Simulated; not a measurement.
# Y2EuRe2, a composed functional: a self-consistent calculation at fixed positions

Program: an electronic-structure code (development build), plane waves with its own PAW datasets. The cell is a known structure type with other elements put in, at an estimated volume. It was generated, and needn't be a real material.

## Input

Lengths are in Å, energies in eV and positions fractional. Keys for the starting density, mixing and convergence are left out.

```yaml
crystal:
  lattice:
    - [2.244892, 3.888266, 0.0]
    - [-2.244892, 3.888266, 0.0]
    - [0.0, 0.0, 7.566757]
  atoms:
    - { symbol: "Y", position: [0.3333, 0.3334, 0.26] }
    - { symbol: "Y", position: [0.6667, 0.6666, 0.74] }
    - { symbol: Eu, position: [0.0, 0.0, 0.0] }
    - { symbol: Re, position: [0.3333, 0.3334, 0.62] }
    - { symbol: Re, position: [0.6667, 0.6666, 0.38] }
kpoints:
  mp_grid: { grid: [5, 5, 3], shift: [0.0, 0.0, 0.5] }
magnetization:
  spin_polarized: false
scf:
  occupations: { method: gaussian, width: 0.2084 }
  lower_state_search: "off"
hamiltonian:
  pseudopotentials: { kind: paw }
  xc: { exchange: { rpw86: 0.85, pbe: 0.15 }, correlation: pbe }
basis:
  ecutwfc: 420
```

## Result

- Free energy: -38432.3512 eV per cell, -7686.4702 eV per atom (its zero depends on the PAW datasets)
- Energy extrapolated to zero smearing: -38432.1454 eV per cell
- Valence electrons: 69
- k-points at the start of the run: 24
- Spin: not polarised

Electrons near each atom are the smooth valence density's integral over a sphere (radii in Å: Y 1.40, Eu 1.40, Re 1.40). The spheres may overlap, only waves up to 11 Å⁻¹ are summed, and the values aren't ionic charges.

| Atom | Electrons |
|---|---|
| Y 1 | 9.33 |
| Y 2 | 9.33 |
| Eu 3 | 14.79 |
| Re 4 | 13.52 |
| Re 5 | 13.52 |

Long-wave Fourier components of the smooth valence density, as its integral over the cell times exp(-iG·r), in electrons:

| h k l | d, Å | Re | Im |
|---|---|---|---|
| 0 0 1 | 7.567 | -5.87 | 0.00 |
| 0 1 0 | 3.888 | -5.54 | 0.00 |
| 1 0 0 | 3.888 | -5.52 | 0.00 |
| 1 1 0 | 3.888 | -5.52 | 0.00 |
| 0 0 2 | 3.783 | -0.55 | 0.00 |
| 0 1 1 | 3.458 | 18.6 | 0.00 |
| 0 1 -1 | 3.458 | 17.4 | 0.00 |
| 1 0 1 | 3.458 | 18.6 | 0.00 |
| 1 0 -1 | 3.458 | 17.4 | 0.00 |
| 1 1 1 | 3.458 | 17.4 | 0.00 |
| 1 1 -1 | 3.458 | 18.6 | 0.00 |
| 0 1 2 | 2.712 | 1.55 | 0.00 |
| 0 1 -2 | 2.712 | 24.4 | 0.00 |
| 1 0 2 | 2.712 | 1.54 | 0.00 |

This state isn't known to be the ground state.
